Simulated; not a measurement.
# V2Al2O8, r2SCAN: a self-consistent calculation at fixed positions

Program: an electronic-structure code (development build), plane waves with its own PAW datasets. The cell is a known structure type with other elements put in, at an estimated volume. It was generated, and needn't be a real material.

## Input

Lengths are in Å, energies in eV and positions fractional. Keys for the starting density, mixing and convergence are left out.

```yaml
crystal:
  lattice:
    - [0.0, 3.756711, 0.0]
    - [6.036505, -1.878355, 0.0]
    - [1.954962, 0.0, -6.110962]
  atoms:
    - { symbol: V, position: [0.1055, 0.211, 0.7673] }
    - { symbol: V, position: [0.8945, 0.789, 0.2327] }
    - { symbol: Al, position: [0.1996, 0.3992, 0.1824] }
    - { symbol: Al, position: [0.8004, 0.6008, 0.8176] }
    - { symbol: O, position: [0.141, 0.282, 0.474] }
    - { symbol: O, position: [0.859, 0.718, 0.526] }
    - { symbol: O, position: [0.262, 0.524, 0.86] }
    - { symbol: O, position: [0.738, 0.476, 0.14] }
    - { symbol: O, position: [0.058, 0.116, 0.134] }
    - { symbol: O, position: [0.942, 0.884, 0.866] }
    - { symbol: O, position: [0.64, 0.28, 0.8] }
    - { symbol: O, position: [0.36, 0.72, 0.2] }
kpoints:
  mp_grid: { grid: [5, 3, 3], shift: [0.5, 0.5, 0.5] }
magnetization:
  spin_polarized: false
scf:
  occupations: { method: fermi_dirac }
  lower_state_search: "off"
hamiltonian:
  pseudopotentials: { kind: paw }
  xc: r2scan
basis:
  ecutwfc: 500
```

## Result

- Free energy: -11475.0744 eV per cell, -956.2562 eV per atom (its zero depends on the PAW datasets)
- Energy extrapolated to zero smearing: -11475.0743 eV per cell
- Valence electrons: 80
- k-points at the start of the run: 23
- Spin: not polarised

Electrons near each atom are the smooth valence density's integral over a sphere (radii in Å: V 1.40, Al 1.40, O 0.95). The spheres may overlap, only waves up to 11 Å⁻¹ are summed, and the values aren't ionic charges.

| Atom | Electrons |
|---|---|
| V 1 | 12.97 |
| V 2 | 12.97 |
| Al 3 | 3.85 |
| Al 4 | 3.85 |
| O 5 | 5.70 |
| O 6 | 5.70 |
| O 7 | 5.82 |
| O 8 | 5.82 |
| O 9 | 5.72 |
| O 10 | 5.72 |
| O 11 | 5.73 |
| O 12 | 5.73 |

Long-wave Fourier components of the smooth valence density, as the integral over the cell of the density times exp(-iG·r), in electrons:

| h k l | d, Å | Re | Im |
|---|---|---|---|
| 0 0 1 | 6.111 | 11.0 | 0.00 |
| 0 1 0 | 5.750 | -4.57 | 0.00 |
| 0 1 1 | 5.020 | 20.0 | 0.00 |
| 0 1 -1 | 3.667 | -18.3 | 0.00 |
| 1 -1 0 | 3.571 | 23.0 | 0.00 |
| 1 0 0 | 3.571 | 23.0 | 0.00 |
| 1 0 1 | 3.219 | 5.37 | 0.00 |
| 1 -1 -1 | 3.219 | 5.37 | 0.00 |
| 0 1 2 | 3.121 | 0.89 | 0.00 |
| 0 0 2 | 3.055 | -17.9 | 0.00 |
| 0 2 1 | 2.974 | 11.3 | 0.00 |
| 1 -1 1 | 2.963 | -6.74 | 0.00 |
| 1 0 -1 | 2.963 | -6.74 | 0.00 |
| 0 2 0 | 2.875 | -20.2 | 0.00 |

This state isn't known to be the ground state.
